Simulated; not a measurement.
# Ni2Ag2K4, a composed functional: a self-consistent calculation at fixed positions

Program: an electronic-structure code (development build), plane waves with its own PAW datasets. The cell is a known structure type with other elements put in, then strained and with its atoms displaced. It was generated, and needn't be a real material.

## Input

Lengths are in Å, energies in eV and positions fractional. Keys for the starting density, mixing and convergence are left out.

```yaml
crystal:
  lattice:
    - [4.936332, 4.014654, 0.037989]
    - [4.947064, -4.028178, -0.041482]
    - [0.002094, -0.06003, -5.912454]
  atoms:
    - { symbol: Ni, position: [0.258863, 0.7824, 0.76224] }
    - { symbol: Ni, position: [0.748436, 0.249718, 0.243951] }
    - { symbol: Ag, position: [0.493322, 0.503699, 0.006749] }
    - { symbol: Ag, position: [0.531847, 0.481854, 0.474405] }
    - { symbol: K, position: [0.678354, 0.955801, 0.721093] }
    - { symbol: K, position: [0.285005, 0.036775, 0.248362] }
    - { symbol: K, position: [0.992777, 0.646389, 0.244232] }
    - { symbol: K, position: [0.023292, 0.307405, 0.7241] }
kpoints:
  mp_grid: { grid: [3, 3, 3], shift: [0.5, 0.5, 0.5] }
magnetization:
  spin_polarized: false
scf:
  occupations: { method: fermi_dirac }
  lower_state_search: "off"
hamiltonian:
  pseudopotentials: { kind: paw }
  xc: { exchange: r2scan, correlation: pbe }
basis:
  ecutwfc: 500
```

## Result

- Free energy: -33061.8164 eV per cell, -4132.7270 eV per atom (its zero depends on the PAW datasets)
- Energy extrapolated to zero smearing: -33061.7368 eV per cell
- Valence electrons: 110
- k-points at the start of the run: 14
- Spin: not polarised

Electrons near each atom are the smooth valence density's integral over a sphere (radii in Å: Ni 1.38, Ag 1.40, K 1.40). The spheres may overlap, only waves up to 11 Å⁻¹ are summed, and the values aren't ionic charges.

| Atom | Electrons |
|---|---|
| Ni 1 | 17.27 |
| Ni 2 | 17.50 |
| Ag 3 | 18.10 |
| Ag 4 | 18.12 |
| K 5 | 7.86 |
| K 6 | 7.84 |
| K 7 | 7.86 |
| K 8 | 7.85 |

Long-wave Fourier components of the smooth valence density, as its integral over the cell times exp(-iG·r), in electrons:

| h k l | d, Å | Re | Im |
|---|---|---|---|
| 0 1 0 | 6.246 | -23.5 | -2.60 |
| 1 0 0 | 6.229 | -25.1 | 1.40 |
| 0 0 1 | 5.912 | -0.06 | -3.68 |
| 1 1 0 | 4.942 | 49.0 | -6.87 |
| 0 1 1 | 4.328 | -24.2 | 11.3 |
| 1 0 -1 | 4.321 | -21.8 | -6.13 |
| 0 1 -1 | 4.260 | 22.4 | -4.21 |
| 1 0 1 | 4.256 | 20.0 | -4.40 |
| 1 -1 0 | 4.021 | -7.15 | -5.18 |
| 1 1 1 | 3.793 | 6.68 | -2.45 |
| 1 1 -1 | 3.790 | -0.85 | 5.19 |
| 1 -1 -1 | 3.356 | 18.8 | 4.26 |
| 1 -1 1 | 3.294 | -19.6 | 1.31 |
| 0 2 0 | 3.123 | 2.77 | 6.69 |

This state isn't known to be the ground state.
